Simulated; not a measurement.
# Nb5Sr2O9, PBEsol: a self-consistent calculation at fixed positions

Program: an electronic-structure code (development build), plane waves with its own PAW datasets. The cell is a slab in vacuum. It was generated, and needn't be a real material.

## Input

Lengths are in Å, energies in eV and positions fractional. Keys for the starting density, mixing and convergence are left out.

```yaml
crystal:
  lattice:
    - [4.095776, 0.0, 0.0]
    - [0.395136, -4.20136, 0.0]
    - [0.0, 0.0, 24.42668092]
  atoms:
    - { symbol: Nb, position: [0.292883, 0.020821, 0.62240672] }
    - { symbol: Nb, position: [0.791735, 0.521007, 0.62229321] }
    - { symbol: Nb, position: [0.335299, 0.518922, 0.53929815] }
    - { symbol: Nb, position: [0.246284, 0.529495, 0.70452987] }
    - { symbol: Nb, position: [0.414396, 0.506473, 0.37255262] }
    - { symbol: Sr, position: [0.885435, 0.007487, 0.4576853] }
    - { symbol: Sr, position: [0.974036, 0.006731, 0.28930241] }
    - { symbol: O, position: [0.79341, 0.023155, 0.62017469] }
    - { symbol: O, position: [0.337844, 0.01778, 0.53449857] }
    - { symbol: O, position: [0.837813, 0.515162, 0.5333695] }
    - { symbol: O, position: [0.245942, 0.026132, 0.70888243] }
    - { symbol: O, position: [0.721891, 0.535157, 0.71069759] }
    - { symbol: O, position: [0.386841, 0.516238, 0.45133977] }
    - { symbol: O, position: [0.48739, 0.496714, 0.29391314] }
    - { symbol: O, position: [0.433131, 0.008919, 0.37325177] }
    - { symbol: O, position: [0.93395, 0.506115, 0.37402323] }
kpoints:
  mp_grid: { grid: [5, 4, 1], shift: [0.0, 0.0, 0.0] }
magnetization:
  spin_polarized: false
scf:
  occupations: { method: fermi_dirac }
hamiltonian:
  pseudopotentials: { kind: paw }
  xc: pbesol
basis:
  ecutwfc: 420
efield:
  axis: 3
  dipole_correction: true
```

## Result

- Free energy: -34524.4195 eV per cell, -2157.7762 eV per atom (its zero depends on the PAW datasets)
- Energy extrapolated to zero smearing: -34524.3445 eV per cell
- Valence electrons: 139
- k-points at the start of the run: 11
- Spin: not polarised

Electrons near each atom are the smooth valence density's integral over a sphere (radii in Å: Nb 1.40, Sr 1.40, O 0.95). The spheres may overlap, only waves up to 11 Å⁻¹ are summed, and the values aren't ionic charges.

| Atom | Electrons |
|---|---|
| Nb 1 | 11.83 |
| Nb 2 | 11.75 |
| Nb 3 | 11.75 |
| Nb 4 | 11.62 |
| Nb 5 | 11.99 |
| Sr 6 | 7.99 |
| Sr 7 | 7.93 |
| O 8 | 5.81 |
| O 9 | 5.71 |
| O 10 | 5.74 |
| O 11 | 5.67 |
| O 12 | 5.70 |
| O 13 | 5.72 |
| O 14 | 5.62 |
| O 15 | 5.66 |
| O 16 | 5.70 |

Long-wave Fourier components of the smooth valence density, as its integral over the cell times exp(-iG·r), in electrons:

| h k l | d, Å | Re | Im |
|---|---|---|---|
| 0 0 1 | 24.427 | -90.1 | 14.1 |
| 0 0 2 | 12.213 | 1.17 | -14.0 |
| 0 0 3 | 8.142 | 36.0 | 4.18 |
| 0 0 4 | 6.107 | -13.0 | -0.77 |
| 0 0 5 | 4.885 | -9.29 | 7.22 |
| 0 1 0 | 4.201 | -19.6 | 2.33 |
| 0 1 1 | 4.141 | 10.7 | -2.96 |
| 0 1 -1 | 4.141 | 14.1 | 0.40 |
| 1 0 0 | 4.078 | -9.84 | -14.9 |
| 0 0 6 | 4.071 | 1.54 | -11.1 |
| 1 0 1 | 4.022 | 12.3 | 12.5 |
| 1 0 -1 | 4.022 | 3.50 | 4.98 |
| 0 1 2 | 3.973 | 0.68 | -4.69 |
| 0 1 -2 | 3.973 | -0.35 | 4.14 |

This state isn't known to be the ground state.
